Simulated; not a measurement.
# TbO2, PBE +U with spin-orbit coupling: a self-consistent calculation at fixed positions

Program: an electronic-structure code (development build), plane waves with its own PAW datasets. The cell is a known structure type with other elements put in, at an estimated volume, with no exact symmetry. It was generated, and needn't be a real material.

## Input

Lengths are in Å, energies in eV and positions fractional. Keys for the starting density, mixing and convergence are left out.

```yaml
crystal:
  lattice:
    - [0.0, 2.60085616, 2.60085616]
    - [2.60085616, 0.0, 2.60085616]
    - [2.60085616, 2.60085616, 0.0]
  atoms:
    - { symbol: Tb, position: [0.008505663, 0.000458155, 0.998259823] }
    - { symbol: O, position: [0.255337711, 0.254689128, 0.238659546] }
    - { symbol: O, position: [0.73919541, 0.754296086, 0.754237386] }
kpoints:
  mp_grid: { grid: [6, 6, 6], shift: [0.0, 0.0, 0.0] }
magnetization:
  noncollinear: true
  spin_orbit: true
scf:
  occupations: { method: fermi_dirac }
hamiltonian:
  pseudopotentials: { kind: paw_fr }
  xc: pbe
  hubbard:
    projectors: all-electron-ortho-atomic
    sites: [{ species: Tb, l: f, u_eff: 5.7 }]
basis:
  ecutwfc: 420
```

## Result

- Free energy: -11086.6606 eV per cell, -3695.5535 eV per atom (its zero depends on the PAW datasets)
- Energy extrapolated to zero smearing: -11086.5973 eV per cell
- Valence electrons: 31
- k-points at the start of the run: 112
- Spin: spinor wavefunctions, with every site's spin moment under 0.01 μB

Electrons near each atom are the smooth valence density's integral over a sphere (radii in Å: Tb 1.40, O 0.95). The spheres may overlap, only waves up to 11 Å⁻¹ are summed, and the values aren't ionic charges.

| Atom | Electrons |
|---|---|
| Tb 1 | 17.12 |
| O 2 | 5.69 |
| O 3 | 5.69 |

Eigenvalues of the Hubbard occupation matrices (spin and orbital together):

- Tb 1 4f: 0.01 0.01 0.02 0.02 0.04 0.04 0.98 0.98 0.99 0.99 0.99 0.99 1.00 1.00

Long-wave Fourier components of the smooth valence density, as its integral over the cell times exp(-iG·r), in electrons:

| h k l | d, Å | Re | Im |
|---|---|---|---|
| 0 0 1 | 3.003 | 12.0 | 0.14 |
| 0 1 0 | 3.003 | 11.6 | -0.03 |
| 1 0 0 | 3.003 | 11.1 | -0.62 |
| 1 1 1 | 3.003 | 11.6 | -0.52 |
| 0 1 1 | 2.601 | 2.11 | 0.13 |
| 1 0 1 | 2.601 | 2.10 | -0.76 |
| 1 1 0 | 2.601 | 2.10 | -0.49 |
| 1 2 1 | 1.839 | 12.0 | -0.41 |
| 2 1 1 | 1.839 | 12.0 | -0.50 |
| 0 1 -1 | 1.839 | 12.0 | -0.36 |
| 1 0 -1 | 1.839 | 12.0 | -0.46 |
| 1 1 2 | 1.839 | 12.0 | -0.05 |
| 1 -1 0 | 1.839 | 12.0 | -0.09 |
| 0 1 2 | 1.568 | 4.65 | 0.09 |

A later search on this cell and these settings reached a lower state, so the state above isn't the ground state. An open f shell has many self-consistent states, and a run often ends in a higher one.
